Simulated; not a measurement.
# Ba2H, PBEsol: a self-consistent calculation at fixed positions

Program: an electronic-structure code (development build), plane waves with its own PAW datasets. The cell is a known structure type with other elements put in, then strained and with its atoms displaced. It was generated, and needn't be a real material.

## Input

Lengths are in Å, energies in eV and positions fractional. Keys for the starting density, mixing and convergence are left out.

```yaml
crystal:
  lattice:
    - [0.011156, 3.960344, 0.004412]
    - [3.977817, 0.011156, 0.002475]
    - [1.99001, 1.977771, -7.228416]
  atoms:
    - { symbol: Ba, position: [0.372341, 0.367187, 0.259438] }
    - { symbol: Ba, position: [0.632876, 0.626381, 0.741066] }
    - { symbol: H, position: [0.001732, 0.988151, 0.999302] }
kpoints:
  mp_grid: { grid: [5, 5, 3], shift: [0.0, 0.5, 0.0] }
magnetization:
  spin_polarized: false
scf:
  occupations: { method: cold, width: 0.1088 }
  lower_state_search: "off"
hamiltonian:
  pseudopotentials: { kind: paw }
  xc: pbesol
basis:
  ecutwfc: 420
```

## Result

- Free energy: -11740.6485 eV per cell, -3913.5495 eV per atom (its zero depends on the PAW datasets)
- Energy extrapolated to zero smearing: -11740.6482 eV per cell
- Valence electrons: 21
- k-points at the start of the run: 38
- Spin: not polarised

Electrons near each atom are the smooth valence density's integral over a sphere (radii in Å: Ba 1.40, H 0.66). The spheres may overlap, only waves up to 11 Å⁻¹ are summed, and the values aren't ionic charges.

| Atom | Electrons |
|---|---|
| Ba 1 | 7.35 |
| Ba 2 | 7.35 |
| H 3 | 0.52 |

Long-wave Fourier components of the smooth valence density, as its integral over the cell times exp(-iG·r), in electrons:

| h k l | d, Å | Re | Im |
|---|---|---|---|
| 0 0 1 | 7.232 | -0.04 | 0.01 |
| 0 1 0 | 3.837 | -5.82 | -0.07 |
| 0 1 1 | 3.834 | -5.81 | -0.05 |
| 1 0 0 | 3.822 | -5.72 | 0.10 |
| 1 0 1 | 3.817 | -5.78 | 0.11 |
| 0 0 2 | 3.616 | -8.01 | 0.04 |
| 0 1 -1 | 3.070 | 6.08 | 0.17 |
| 0 1 2 | 3.066 | 6.07 | 0.15 |
| 1 0 -1 | 3.063 | 6.05 | -0.09 |
| 1 0 2 | 3.057 | 5.99 | -0.10 |
| 1 1 1 | 2.814 | 6.76 | 0.06 |
| 1 -1 0 | 2.799 | 6.69 | -0.28 |
| 1 1 0 | 2.625 | 0.31 | 0.04 |
| 1 1 2 | 2.621 | 0.36 | 0.04 |

This state isn't known to be the ground state.
